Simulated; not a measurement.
# LiBiF6Sr2Cr2O8, r2SCAN: a self-consistent calculation at fixed positions

Program: an electronic-structure code (development build), plane waves with its own PAW datasets. The cell is a stack of two films. It was generated, and needn't be a real material.

## Input

Lengths are in Å, energies in eV and positions fractional. Keys for the starting density, mixing and convergence are left out.

```yaml
crystal:
  lattice:
    - [5.312099, 0.07741, -0.010775]
    - [-0.08015, -5.331305, 0.053509]
    - [-0.021094, -0.101174, 10.09347]
  atoms:
    - { symbol: Li, position: [0.534341, 0.719265, 0.286533] }
    - { symbol: Bi, position: [0.023761, 0.211308, 0.270293] }
    - { symbol: F, position: [0.308612, 0.358192, 0.367539] }
    - { symbol: F, position: [0.334517, 0.713178, 0.039963] }
    - { symbol: F, position: [0.905211, 0.534729, 0.210048] }
    - { symbol: F, position: [0.72657, 0.075598, 0.194161] }
    - { symbol: F, position: [0.179342, 0.148352, 0.105229] }
    - { symbol: F, position: [0.10901, 0.902487, 0.342333] }
    - { symbol: Sr, position: [0.48761, 0.225796, 0.543927] }
    - { symbol: Sr, position: [0.485999, 0.749475, 0.824453] }
    - { symbol: Cr, position: [0.009608, 0.756359, 0.549875] }
    - { symbol: Cr, position: [0.006545, 0.24663, 0.833389] }
    - { symbol: O, position: [0.229136, 0.62162, 0.629659] }
    - { symbol: O, position: [0.127414, 0.476849, 0.913286] }
    - { symbol: O, position: [0.762816, 0.887236, 0.630504] }
    - { symbol: O, position: [0.85925, 0.012385, 0.913785] }
    - { symbol: O, position: [0.75947, 0.396265, 0.73375] }
    - { symbol: O, position: [0.847563, 0.501686, 0.470237] }
    - { symbol: O, position: [0.233783, 0.117254, 0.733065] }
    - { symbol: O, position: [0.137703, 0.003602, 0.453499] }
kpoints:
  mp_grid: { grid: [4, 4, 2], shift: [0.5, 0.5, 0.0] }
magnetization:
  spin_polarized: false
scf:
  occupations: { method: fermi_dirac }
  lower_state_search: "off"
hamiltonian:
  pseudopotentials: { kind: paw }
  xc: r2scan
basis:
  ecutwfc: 500
```

## Result

- Free energy: -35893.3240 eV per cell, -1794.6662 eV per atom (its zero depends on the PAW datasets)
- Energy extrapolated to zero smearing: -35893.2517 eV per cell
- Valence electrons: 156
- k-points at the start of the run: 16
- Spin: not polarised

Electrons near each atom are the smooth valence density's integral over a sphere (radii in Å: Li 1.40, Bi 1.40, F 0.96, Sr 1.40, Cr 1.40, O 0.95). The spheres may overlap, only waves up to 11 Å⁻¹ are summed, and the values aren't ionic charges.

| Atom | Electrons |
|---|---|
| Li 1 | 2.27 |
| Bi 2 | 14.03 |
| F 3 | 6.88 |
| F 4 | 6.65 |
| F 5 | 6.78 |
| F 6 | 6.80 |
| F 7 | 6.77 |
| F 8 | 7.23 |
| Sr 9 | 8.23 |
| Sr 10 | 8.07 |
| Cr 11 | 16.03 |
| Cr 12 | 16.00 |
| O 13 | 5.77 |
| O 14 | 5.70 |
| O 15 | 5.66 |
| O 16 | 5.65 |
| O 17 | 5.61 |
| O 18 | 5.62 |
| O 19 | 5.71 |
| O 20 | 6.25 |

Long-wave Fourier components of the smooth valence density, as its integral over the cell times exp(-iG·r), in electrons:

| h k l | d, Å | Re | Im |
|---|---|---|---|
| 0 0 1 | 10.092 | -15.4 | 3.68 |
| 0 1 0 | 5.329 | 6.71 | -11.8 |
| 1 0 0 | 5.310 | 40.8 | -14.2 |
| 0 0 2 | 5.046 | -10.6 | 5.56 |
| 0 1 1 | 4.752 | -7.21 | -12.8 |
| 1 0 -1 | 4.707 | -1.19 | 6.61 |
| 1 0 1 | 4.692 | -8.34 | -7.23 |
| 0 1 -1 | 4.674 | 8.57 | -3.59 |
| 1 -1 0 | 3.818 | 5.54 | 10.2 |
| 1 1 0 | 3.707 | 2.40 | -11.6 |
| 0 1 2 | 3.701 | 11.9 | 19.2 |
| 1 0 -2 | 3.665 | -12.4 | -19.5 |
| 1 0 2 | 3.651 | 1.87 | -0.69 |
| 0 1 -2 | 3.628 | -15.9 | 23.9 |

This state isn't known to be the ground state.
